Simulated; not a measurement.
# C8Sc6Ir2, LDA: a self-consistent calculation at fixed positions

Program: an electronic-structure code (development build), plane waves with its own PAW datasets. The cell is disordered. It was generated, and needn't be a real material.

## Input

Lengths are in Å, energies in eV and positions fractional. Keys for the starting density, mixing and convergence are left out.

```yaml
crystal:
  lattice:
    - [6.278604, -1.943584, -0.510181]
    - [-0.979569, 6.592988, -0.207106]
    - [0.901213, 0.513717, 5.212275]
  atoms:
    - { symbol: C, position: [0.115362, 0.784928, 0.035634] }
    - { symbol: C, position: [0.632779, 0.252323, 0.033696] }
    - { symbol: C, position: [0.788822, 0.243134, 0.762573] }
    - { symbol: C, position: [0.616996, 0.223955, 0.505807] }
    - { symbol: C, position: [0.162115, 0.801717, 0.347801] }
    - { symbol: C, position: [0.558607, 0.683385, 0.556018] }
    - { symbol: C, position: [0.337476, 0.719768, 0.121416] }
    - { symbol: C, position: [0.353813, 0.049968, 0.055189] }
    - { symbol: Sc, position: [0.401663, 0.337549, 0.763655] }
    - { symbol: Sc, position: [0.627262, 0.608357, 0.155592] }
    - { symbol: Sc, position: [0.125022, 0.443504, 0.431813] }
    - { symbol: Sc, position: [0.978472, 0.043947, 0.019603] }
    - { symbol: Sc, position: [0.370223, 0.879255, 0.692225] }
    - { symbol: Sc, position: [0.889709, 0.695869, 0.679345] }
    - { symbol: Ir, position: [0.07713, 0.471464, 0.93349] }
    - { symbol: Ir, position: [0.79533, 0.023363, 0.486598] }
kpoints:
  mp_grid: { grid: [3, 3, 4], shift: [0.5, 0.0, 0.5] }
magnetization:
  spin_polarized: false
scf:
  occupations: { method: fermi_dirac }
  lower_state_search: "off"
hamiltonian:
  pseudopotentials: { kind: paw }
  xc: lda
basis:
  ecutwfc: 420
```

## Result

- Free energy: -37793.9898 eV per cell, -2362.1244 eV per atom (its zero depends on the PAW datasets)
- Energy extrapolated to zero smearing: -37793.8464 eV per cell
- Valence electrons: 132
- k-points at the start of the run: 18
- Spin: not polarised

Electrons near each atom are the smooth valence density's integral over a sphere (radii in Å: C 1.06, Sc 1.40, Ir 1.40). The spheres may overlap, only waves up to 11 Å⁻¹ are summed, and the values aren't ionic charges.

| Atom | Electrons |
|---|---|
| C 1 | 3.99 |
| C 2 | 3.55 |
| C 3 | 3.83 |
| C 4 | 3.57 |
| C 5 | 3.69 |
| C 6 | 3.69 |
| C 7 | 3.73 |
| C 8 | 3.63 |
| Sc 9 | 9.96 |
| Sc 10 | 9.70 |
| Sc 11 | 9.89 |
| Sc 12 | 9.89 |
| Sc 13 | 10.09 |
| Sc 14 | 9.99 |
| Ir 15 | 16.45 |
| Ir 16 | 16.26 |

Long-wave Fourier components of the smooth valence density, as its integral over the cell times exp(-iG·r), in electrons:

| h k l | d, Å | Re | Im |
|---|---|---|---|
| 0 1 0 | 6.008 | -4.35 | 4.41 |
| 1 0 0 | 5.935 | 12.7 | 0.92 |
| 1 -1 0 | 5.604 | -6.72 | 13.9 |
| 0 0 1 | 5.292 | 2.07 | 14.7 |
| 1 0 1 | 4.122 | 10.1 | -14.3 |
| 0 1 1 | 4.121 | -6.94 | -5.23 |
| 1 -1 1 | 3.869 | 7.85 | -15.8 |
| 0 1 -1 | 3.837 | -14.9 | -1.37 |
| 1 -1 -1 | 3.827 | -5.33 | -4.42 |
| 1 0 -1 | 3.797 | 2.83 | -12.7 |
| 1 1 0 | 3.528 | -0.33 | 12.7 |
| 1 -2 0 | 3.321 | -5.42 | -0.56 |
| 2 -1 0 | 3.283 | -8.88 | 28.8 |
| 1 1 1 | 3.067 | -5.12 | -20.7 |

This state isn't known to be the ground state.
